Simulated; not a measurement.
# LaBi2O4I, PBE: a self-consistent calculation at fixed positions

Program: an electronic-structure code (development build), plane waves with its own PAW datasets. The cell matches entry 1526533 of the Crystallography Open Database, at 0.986 times its volume per atom.

## Input

Lengths are in Å, energies in eV and positions fractional. Keys for the starting density, mixing and convergence are left out.

```yaml
crystal:
  lattice:
    - [3.982788, 0.0, 0.0]
    - [0.0, 3.982788, 0.0]
    - [0.0, 0.0, 9.612046]
  atoms:
    - { symbol: La, position: [0.0, 0.0, 0.0] }
    - { symbol: Bi, position: [0.5, 0.5, 0.7344] }
    - { symbol: Bi, position: [0.5, 0.5, 0.2656] }
    - { symbol: O, position: [0.5, 0.0, 0.847] }
    - { symbol: O, position: [0.0, 0.5, 0.847] }
    - { symbol: O, position: [0.5, 0.0, 0.153] }
    - { symbol: O, position: [0.0, 0.5, 0.153] }
    - { symbol: I, position: [0.0, 0.0, 0.5] }
kpoints:
  mp_grid: { grid: [5, 5, 2], shift: [0.0, 0.0, 0.5] }
magnetization:
  spin_polarized: false
scf:
  occupations: { method: fermi_dirac }
  lower_state_search: "off"
hamiltonian:
  pseudopotentials: { kind: paw }
  xc: pbe
basis:
  ecutwfc: 420
```

## Result

- Free energy: -40830.9104 eV per cell, -5103.8638 eV per atom (its zero depends on the PAW datasets)
- Energy extrapolated to zero smearing: -40830.9103 eV per cell
- Valence electrons: 82
- k-points at the start of the run: 6
- Spin: not polarised

Electrons near each atom are the smooth valence density's integral over a sphere (radii in Å: La 1.40, Bi 1.40, O 0.95, I 1.40). The spheres may overlap, only waves up to 11 Å⁻¹ are summed, and the values aren't ionic charges.

| Atom | Electrons |
|---|---|
| La 1 | 8.29 |
| Bi 2 | 12.68 |
| Bi 3 | 12.68 |
| O 4 | 5.68 |
| O 5 | 5.68 |
| O 6 | 5.68 |
| O 7 | 5.68 |
| I 8 | 15.13 |

Long-wave Fourier components of the smooth valence density, as its integral over the cell times exp(-iG·r), in electrons:

| h k l | d, Å | Re | Im |
|---|---|---|---|
| 0 0 1 | 9.612 | 4.47 | 0.00 |
| 0 0 2 | 4.806 | -8.70 | 0.00 |
| 0 1 0 | 3.983 | -1.37 | 0.00 |
| 1 0 0 | 3.983 | -1.37 | 0.00 |
| 0 1 1 | 3.679 | -4.37 | 0.00 |
| 0 1 -1 | 3.679 | -4.37 | 0.00 |
| 1 0 1 | 3.679 | -4.37 | 0.00 |
| 1 0 -1 | 3.679 | -4.37 | 0.00 |
| 0 0 3 | 3.204 | -19.5 | 0.00 |
| 0 1 2 | 3.067 | 30.3 | 0.00 |
| 0 1 -2 | 3.067 | 30.3 | 0.00 |
| 1 0 2 | 3.067 | 30.3 | 0.00 |
| 1 0 -2 | 3.067 | 30.3 | 0.00 |
| 1 1 0 | 2.816 | 10.4 | 0.00 |

This state isn't known to be the ground state.
